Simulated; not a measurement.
# Ni2F4, PBE: a self-consistent calculation at fixed positions

Program: an electronic-structure code (development build), plane waves with its own PAW datasets. The cell is a known structure type with other elements put in, at an estimated volume. It was generated, and needn't be a real material.

## Input

Lengths are in Å, energies in eV and positions fractional. Keys for the starting density, mixing and convergence are left out.

```yaml
crystal:
  lattice:
    - [4.76370638, 0.0, 0.0]
    - [0.0, 4.76370638, 0.0]
    - [0.0, 0.0, 3.13143038]
  atoms:
    - { symbol: Ni, position: [0.0, 0.0, 0.0], spin: 2.0 }
    - { symbol: Ni, position: [0.5, 0.5, 0.5], spin: -2.0 }
    - { symbol: F, position: [0.304, 0.304, 0.0] }
    - { symbol: F, position: [0.696, 0.696, 0.0] }
    - { symbol: F, position: [0.804, 0.196, 0.5] }
    - { symbol: F, position: [0.196, 0.804, 0.5] }
kpoints:
  mp_grid: { grid: [4, 4, 6], shift: [0.5, 0.5, 0.0] }
magnetization:
  spin_polarized: true
scf:
  occupations: { method: fermi_dirac }
hamiltonian:
  pseudopotentials: { kind: paw }
  xc: pbe
basis:
  ecutwfc: 420
```

## Result

- Free energy: -14912.0454 eV per cell, -2485.3409 eV per atom (its zero depends on the PAW datasets)
- Energy extrapolated to zero smearing: -14912.0449 eV per cell
- Valence electrons: 64
- k-points at the start of the run: 24
- Spin: collinear
- Total spin moment of the cell: about 0.0 μB

Electrons near each atom are the smooth valence density's integral over a sphere (radii in Å: Ni 1.38, F 0.96). The spheres may overlap, only waves up to 11 Å⁻¹ are summed, and the values aren't ionic charges. The spin moments are the program's own, from other spheres that don't overlap.

| Atom | Electrons | Spin moment, μB |
|---|---|---|
| Ni 1 | 17.42 | 1.62 |
| Ni 2 | 17.42 | -1.62 |
| F 3 | 6.71 | -0.04 |
| F 4 | 6.71 | -0.04 |
| F 5 | 6.71 | 0.04 |
| F 6 | 6.71 | 0.04 |

Long-wave Fourier components of the smooth valence density, as its integral over the cell times exp(-iG·r), in electrons:

| h k l | d, Å | Re | Im |
|---|---|---|---|
| 1 1 0 | 3.368 | 30.6 | 0.00 |
| 1 -1 0 | 3.368 | 30.6 | 0.00 |
| 0 1 1 | 2.617 | 18.4 | 0.00 |
| 0 1 -1 | 2.617 | 18.4 | 0.00 |
| 1 0 1 | 2.617 | 18.4 | 0.00 |
| 1 0 -1 | 2.617 | 18.4 | 0.00 |
| 0 2 0 | 2.382 | 9.23 | 0.00 |
| 2 0 0 | 2.382 | 9.23 | 0.00 |
| 1 1 1 | 2.293 | -16.2 | 0.00 |
| 1 1 -1 | 2.293 | -16.2 | 0.00 |
| 1 -1 1 | 2.293 | 16.2 | 0.00 |
| 1 -1 -1 | 2.293 | 16.2 | 0.00 |
| 1 2 0 | 2.130 | 10.1 | 0.00 |
| 1 -2 0 | 2.130 | -10.1 | 0.00 |

This state isn't known to be the ground state.
